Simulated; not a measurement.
# Pb2Bi2Cl2Pt4, PBEsol: a self-consistent calculation at fixed positions

Program: an electronic-structure code (development build), plane waves with its own PAW datasets. The cell is a known structure type with other elements put in, at an estimated volume. It was generated, and needn't be a real material.

## Input

Lengths are in Å, energies in eV and positions fractional. Keys for the starting density, mixing and convergence are left out.

```yaml
crystal:
  lattice:
    - [-5.917182, 0.0, 0.0]
    - [0.0, -5.862501, 0.0]
    - [2.958591, 0.0, 6.532877]
  atoms:
    - { symbol: Pb, position: [0.385, 0.75, 0.77] }
    - { symbol: Pb, position: [0.615, 0.25, 0.23] }
    - { symbol: Bi, position: [0.09, 0.75, 0.18] }
    - { symbol: Bi, position: [0.91, 0.25, 0.82] }
    - { symbol: Cl, position: [0.75, 0.75, 0.5] }
    - { symbol: Cl, position: [0.25, 0.25, 0.5] }
    - { symbol: Pt, position: [0.75, 0.0, 0.0] }
    - { symbol: Pt, position: [0.25, 0.5, 0.0] }
    - { symbol: Pt, position: [0.25, 0.0, 0.0] }
    - { symbol: Pt, position: [0.75, 0.5, 0.0] }
kpoints:
  mp_grid: { grid: [4, 3, 3], shift: [0.0, 0.0, 0.0] }
magnetization:
  spin_polarized: false
scf:
  occupations: { method: fermi_dirac }
  lower_state_search: "off"
hamiltonian:
  pseudopotentials: { kind: paw }
  xc: pbesol
total_charge: -2
basis:
  ecutwfc: 420
```

## Result

- Free energy: -99620.4538 eV per cell, -9962.0454 eV per atom (its zero depends on the PAW datasets)
- Energy extrapolated to zero smearing: -99620.4096 eV per cell
- Valence electrons: 146
- k-points at the start of the run: 14
- Spin: not polarised

Electrons near each atom are the smooth valence density's integral over a sphere (radii in Å: Pb 1.40, Bi 1.40, Cl 1.28, Pt 1.40). The spheres may overlap, only waves up to 11 Å⁻¹ are summed, and the values aren't ionic charges.

| Atom | Electrons |
|---|---|
| Pb 1 | 12.45 |
| Pb 2 | 12.45 |
| Bi 3 | 13.70 |
| Bi 4 | 13.70 |
| Cl 5 | 6.21 |
| Cl 6 | 6.21 |
| Pt 7 | 17.65 |
| Pt 8 | 17.65 |
| Pt 9 | 17.65 |
| Pt 10 | 17.65 |

Long-wave Fourier components of the smooth valence density, as its integral over the cell times exp(-iG·r), in electrons:

| h k l | d, Å | Re | Im |
|---|---|---|---|
| 0 0 1 | 6.533 | 65.8 | 0.00 |
| 1 0 0 | 5.390 | 3.38 | 0.00 |
| 1 0 -1 | 5.390 | 3.38 | 0.00 |
| 0 1 1 | 4.363 | -0.60 | 0.00 |
| 0 1 -1 | 4.363 | 0.60 | 0.00 |
| 1 1 0 | 3.968 | 13.7 | 0.00 |
| 1 1 -1 | 3.968 | -13.7 | 0.00 |
| 1 -1 0 | 3.968 | -13.7 | 0.00 |
| 1 -1 -1 | 3.968 | 13.7 | 0.00 |
| 1 0 1 | 3.508 | 7.45 | 0.00 |
| 1 0 -2 | 3.508 | 7.45 | 0.00 |
| 0 0 2 | 3.266 | 28.1 | 0.00 |
| 1 1 1 | 3.010 | 35.2 | 0.00 |
| 1 1 -2 | 3.010 | -35.2 | 0.00 |

This state isn't known to be the ground state.
